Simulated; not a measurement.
# Tm2N2S6, a composed functional: a self-consistent calculation at fixed positions

Program: an electronic-structure code (development build), plane waves with its own PAW datasets. The cell is a known structure type with other elements put in, at an estimated volume. It was generated, and needn't be a real material.

## Input

Lengths are in Å, energies in eV and positions fractional. Keys for the starting density, mixing and convergence are left out.

```yaml
crystal:
  lattice:
    - [3.04473886, 5.27364162, 0.0]
    - [-3.04473886, 5.27364162, 0.0]
    - [-3.04473886, 1.75787626, 6.84871336]
  atoms:
    - { symbol: Tm, position: [0.0, 0.0, 0.0] }
    - { symbol: Tm, position: [0.5, 0.0, 0.5] }
    - { symbol: "N", position: [0.25, 0.5, 0.75] }
    - { symbol: "N", position: [0.75, 0.5, 0.25] }
    - { symbol: S, position: [0.4915, 0.2585, 0.75] }
    - { symbol: S, position: [0.25, 0.7415, 0.75] }
    - { symbol: S, position: [0.0085, 0.5, 0.75] }
    - { symbol: S, position: [0.5085, 0.7415, 0.25] }
    - { symbol: S, position: [0.75, 0.2585, 0.25] }
    - { symbol: S, position: [0.9915, 0.5, 0.25] }
kpoints:
  mp_grid: { grid: [4, 4, 3], shift: [0.0, 0.5, 0.0] }
magnetization:
  spin_polarized: false
scf:
  occupations: { method: methfessel_paxton, width: 0.172 }
  lower_state_search: "off"
hamiltonian:
  pseudopotentials: { kind: paw }
  xc: { exchange: { rpw86: 0.53, rpbe: 0.47 }, correlation: vwn5 }
basis:
  ecutwfc: 420
```

## Result

- Free energy: -32420.8806 eV per cell, -3242.0881 eV per atom (its zero depends on the PAW datasets)
- Energy extrapolated to zero smearing: -32420.8875 eV per cell
- Valence electrons: 92
- k-points at the start of the run: 16
- Spin: not polarised

Electrons near each atom are the smooth valence density's integral over a sphere (radii in Å: Tm 1.40, N 1.02, S 1.32). The spheres may overlap, only waves up to 11 Å⁻¹ are summed, and the values aren't ionic charges.

| Atom | Electrons |
|---|---|
| Tm 1 | 20.81 |
| Tm 2 | 20.81 |
| N 3 | 6.27 |
| N 4 | 6.27 |
| S 5 | 6.42 |
| S 6 | 6.42 |
| S 7 | 6.42 |
| S 8 | 6.42 |
| S 9 | 6.42 |
| S 10 | 6.42 |

Long-wave Fourier components of the smooth valence density, as its integral over the cell times exp(-iG·r), in electrons:

| h k l | d, Å | Re | Im |
|---|---|---|---|
| 0 1 0 | 4.692 | 20.5 | 0.00 |
| 1 0 -1 | 4.692 | 20.5 | 0.00 |
| 1 1 1 | 4.692 | 20.5 | 0.00 |
| 1 0 1 | 3.680 | 50.0 | 0.00 |
| 1 1 -1 | 3.680 | 50.0 | 0.00 |
| 0 1 2 | 3.680 | 50.0 | 0.00 |
| 0 0 2 | 3.424 | 7.74 | 0.00 |
| 1 2 1 | 3.045 | 33.4 | 0.00 |
| 1 -1 -1 | 3.045 | 33.4 | 0.00 |
| 2 1 0 | 3.045 | 33.4 | 0.00 |
| 1 2 0 | 2.782 | 8.91 | 0.00 |
| 1 -1 0 | 2.782 | -8.91 | 0.00 |
| 2 1 1 | 2.782 | 8.91 | 0.00 |
| 2 1 -1 | 2.782 | -8.91 | 0.00 |

This state isn't known to be the ground state.
